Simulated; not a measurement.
# BiScO3, a composed functional: a self-consistent calculation at fixed positions

Program: an electronic-structure code (development build), plane waves with its own PAW datasets. The cell is a known structure type with other elements put in, at an estimated volume. It was generated, and needn't be a real material.

## Input

Lengths are in Å, energies in eV and positions fractional. Keys for the starting density, mixing and convergence are left out.

```yaml
crystal:
  lattice:
    - [4.198548, 0.0, 0.0]
    - [0.0, 4.198548, 0.0]
    - [0.0, 0.0, 4.198548]
  atoms:
    - { symbol: Bi, position: [0.0, 0.0, 0.0] }
    - { symbol: Sc, position: [0.5, 0.5, 0.5] }
    - { symbol: O, position: [0.0, 0.0, 0.5] }
    - { symbol: O, position: [0.5, 0.0, 0.0] }
    - { symbol: O, position: [0.0, 0.5, 0.0] }
kpoints:
  mp_grid: { grid: [4, 4, 4], shift: [0.5, 0.5, 0.5] }
magnetization:
  spin_polarized: false
scf:
  occupations: { method: fermi_dirac }
  lower_state_search: "off"
hamiltonian:
  pseudopotentials: { kind: paw }
  xc: { exchange: pbe, correlation: pbe }
basis:
  ecutwfc: 420
```

## Result

- Free energy: -16231.7055 eV per cell, -3246.3411 eV per atom (its zero depends on the PAW datasets)
- Energy extrapolated to zero smearing: -16231.6167 eV per cell
- Valence electrons: 44
- k-points at the start of the run: 4
- Spin: not polarised

Electrons near each atom are the smooth valence density's integral over a sphere (radii in Å: Bi 1.40, Sc 1.40, O 0.95). The spheres may overlap, only waves up to 11 Å⁻¹ are summed, and the values aren't ionic charges.

| Atom | Electrons |
|---|---|
| Bi 1 | 13.29 |
| Sc 2 | 9.12 |
| O 3 | 5.68 |
| O 4 | 5.68 |
| O 5 | 5.68 |

Long-wave Fourier components of the smooth valence density, as the integral over the cell of the density times exp(-iG·r), in electrons:

| h k l | d, Å | Re | Im |
|---|---|---|---|
| 0 0 1 | 4.199 | 7.79 | 0.00 |
| 0 1 0 | 4.199 | 7.79 | 0.00 |
| 1 0 0 | 4.199 | 7.79 | 0.00 |
| 0 1 1 | 2.969 | 9.47 | 0.00 |
| 0 1 -1 | 2.969 | 9.47 | 0.00 |
| 1 0 1 | 2.969 | 9.47 | 0.00 |
| 1 0 -1 | 2.969 | 9.47 | 0.00 |
| 1 1 0 | 2.969 | 9.47 | 0.00 |
| 1 -1 0 | 2.969 | 9.47 | 0.00 |
| 1 1 1 | 2.424 | -10.5 | 0.00 |
| 1 1 -1 | 2.424 | -10.5 | 0.00 |
| 1 -1 1 | 2.424 | -10.5 | 0.00 |
| 1 -1 -1 | 2.424 | -10.5 | 0.00 |
| 0 0 2 | 2.099 | 19.0 | 0.00 |

This state isn't known to be the ground state.
